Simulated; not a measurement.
# F2S2Ce2, r2SCAN: a self-consistent calculation at fixed positions

Program: an electronic-structure code (development build), plane waves with its own PAW datasets. The cell is a slab in vacuum. It was generated, and needn't be a real material.

## Input

Lengths are in Å, energies in eV and positions fractional. Keys for the starting density, mixing and convergence are left out.

```yaml
crystal:
  lattice:
    - [6.779025, 0.0, 0.0]
    - [-0.034618, 3.883049, 0.0]
    - [0.0, 0.0, 11.713299]
  atoms:
    - { symbol: F, position: [0.00263, 0.784849, 0.258311] }
    - { symbol: F, position: [0.998921, 0.248624, 0.085923] }
    - { symbol: S, position: [0.654152, 0.289801, 0.247296] }
    - { symbol: S, position: [0.354784, 0.769666, 0.085763] }
    - { symbol: Ce, position: [0.241471, 0.292629, 0.255156] }
    - { symbol: Ce, position: [0.768643, 0.755397, 0.084956] }
kpoints:
  mp_grid: { grid: [3, 5, 1], shift: [0.5, 0.5, 0.0] }
magnetization:
  spin_polarized: false
scf:
  occupations: { method: fermi_dirac }
  lower_state_search: standard
hamiltonian:
  pseudopotentials: { kind: paw }
  xc: r2scan
basis:
  ecutwfc: 500
```

## Result

- Free energy: -16619.6105 eV per cell, -2769.9351 eV per atom (its zero depends on the PAW datasets)
- Energy extrapolated to zero smearing: -16619.3480 eV per cell
- Valence electrons: 50
- k-points at the start of the run: 8
- Spin: not polarised

Electrons near each atom are the smooth valence density's integral over a sphere (radii in Å: F 0.96, S 1.32, Ce 1.40). The spheres may overlap, only waves up to 11 Å⁻¹ are summed, and the values aren't ionic charges.

| Atom | Electrons |
|---|---|
| F 1 | 6.71 |
| F 2 | 6.72 |
| S 3 | 5.35 |
| S 4 | 5.32 |
| Ce 5 | 9.23 |
| Ce 6 | 9.25 |

Long-wave Fourier components of the smooth valence density, as the integral over the cell of the density times exp(-iG·r), in electrons:

| h k l | d, Å | Re | Im |
|---|---|---|---|
| 0 0 1 | 11.713 | 19.9 | -36.0 |
| 1 0 0 | 6.779 | 8.75 | 0.06 |
| 1 0 1 | 5.867 | 1.37 | -2.45 |
| 1 0 -1 | 5.867 | 5.59 | 10.7 |
| 0 0 2 | 5.857 | -10.8 | -17.2 |
| 1 0 2 | 4.432 | 1.90 | 2.51 |
| 1 0 -2 | 4.432 | -6.07 | 8.93 |
| 0 0 3 | 3.904 | 0.69 | -0.10 |
| 0 1 0 | 3.883 | -0.57 | 0.18 |
| 0 1 1 | 3.686 | -1.04 | 3.71 |
| 0 1 -1 | 3.686 | 2.15 | 2.02 |
| 2 0 0 | 3.389 | -0.98 | 0.67 |
| 1 0 3 | 3.383 | 7.11 | -1.05 |
| 1 0 -3 | 3.383 | -5.23 | -0.47 |

This state isn't known to be the ground state. Spin polarisation was switched off, and a magnetic state may lie much lower.
